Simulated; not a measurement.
# Mn12Dy, PBE: a self-consistent calculation at fixed positions

Program: an electronic-structure code (development build), plane waves with its own PAW datasets. The cell is a slab in vacuum. It was generated, and needn't be a real material.

## Input

Lengths are in Å, energies in eV and positions fractional. Keys for the starting density, mixing and convergence are left out.

```yaml
crystal:
  lattice:
    - [6.301468, 0.0, 0.0]
    - [1.692157, -4.242531, 0.0]
    - [0.0, 0.0, 21.66439235]
  atoms:
    - { symbol: Mn, position: [0.368979, 0.754286, 0.49069823] }
    - { symbol: Mn, position: [0.643642, 0.140209, 0.48701076] }
    - { symbol: Mn, position: [0.639359, 0.616339, 0.56808241] }
    - { symbol: Mn, position: [0.368176, 0.261071, 0.56687015] }
    - { symbol: Mn, position: [0.999138, 0.203147, 0.52520101] }
    - { symbol: Mn, position: [0.49869, 0.450636, 0.39782553] }
    - { symbol: Mn, position: [0.995334, 0.695291, 0.53296997] }
    - { symbol: Mn, position: [0.490574, 0.941159, 0.39234888] }
    - { symbol: Mn, position: [0.788644, 0.051108, 0.60579969] }
    - { symbol: Mn, position: [0.22634, 0.856942, 0.60765112] }
    - { symbol: Mn, position: [0.197528, 0.327146, 0.45389864] }
    - { symbol: Mn, position: [0.774126, 0.559845, 0.45577575] }
    - { symbol: Dy, position: [0.034691, 0.914952, 0.39567953] }
kpoints:
  mp_grid: { grid: [3, 4, 1], shift: [0.0, 0.5, 0.0] }
magnetization:
  spin_polarized: false
scf:
  occupations: { method: fermi_dirac }
  lower_state_search: "off"
hamiltonian:
  pseudopotentials: { kind: paw }
  xc: pbe
efield:
  axis: 3
  dipole_correction: true
basis:
  ecutwfc: 420
```

## Result

- Free energy: -57377.5347 eV per cell, -4413.6565 eV per atom (its zero depends on the PAW datasets)
- Energy extrapolated to zero smearing: -57376.7416 eV per cell
- Valence electrons: 200
- k-points at the start of the run: 6
- Spin: not polarised

Electrons near each atom are the smooth valence density's integral over a sphere (radii in Å: Mn 1.40, Dy 1.40). The spheres may overlap, only waves up to 11 Å⁻¹ are summed, and the values aren't ionic charges.

| Atom | Electrons |
|---|---|
| Mn 1 | 14.98 |
| Mn 2 | 14.94 |
| Mn 3 | 14.70 |
| Mn 4 | 14.61 |
| Mn 5 | 15.45 |
| Mn 6 | 14.97 |
| Mn 7 | 15.27 |
| Mn 8 | 14.83 |
| Mn 9 | 14.52 |
| Mn 10 | 14.44 |
| Mn 11 | 15.12 |
| Mn 12 | 15.17 |
| Dy 13 | 18.00 |

Long-wave Fourier components of the smooth valence density, as its integral over the cell times exp(-iG·r), in electrons:

| h k l | d, Å | Re | Im |
|---|---|---|---|
| 0 0 1 | 21.664 | -177 | -4.54 |
| 0 0 2 | 10.832 | 118 | 5.85 |
| 0 0 3 | 7.221 | -48.0 | -2.82 |
| 1 0 0 | 5.853 | -6.79 | -2.75 |
| 1 0 1 | 5.651 | 2.19 | 8.20 |
| 1 0 -1 | 5.651 | 7.38 | -4.83 |
| 0 0 4 | 5.416 | -8.44 | -2.97 |
| 1 0 2 | 5.149 | 4.41 | -9.09 |
| 1 0 -2 | 5.149 | -3.67 | 10.9 |
| 1 0 3 | 4.547 | -10.2 | 5.66 |
| 1 0 -3 | 4.547 | -2.76 | -12.9 |
| 0 0 5 | 4.333 | 35.2 | 8.30 |
| 1 1 0 | 4.268 | 15.5 | -1.30 |
| 0 1 0 | 4.242 | 12.4 | 6.39 |

This state isn't known to be the ground state.
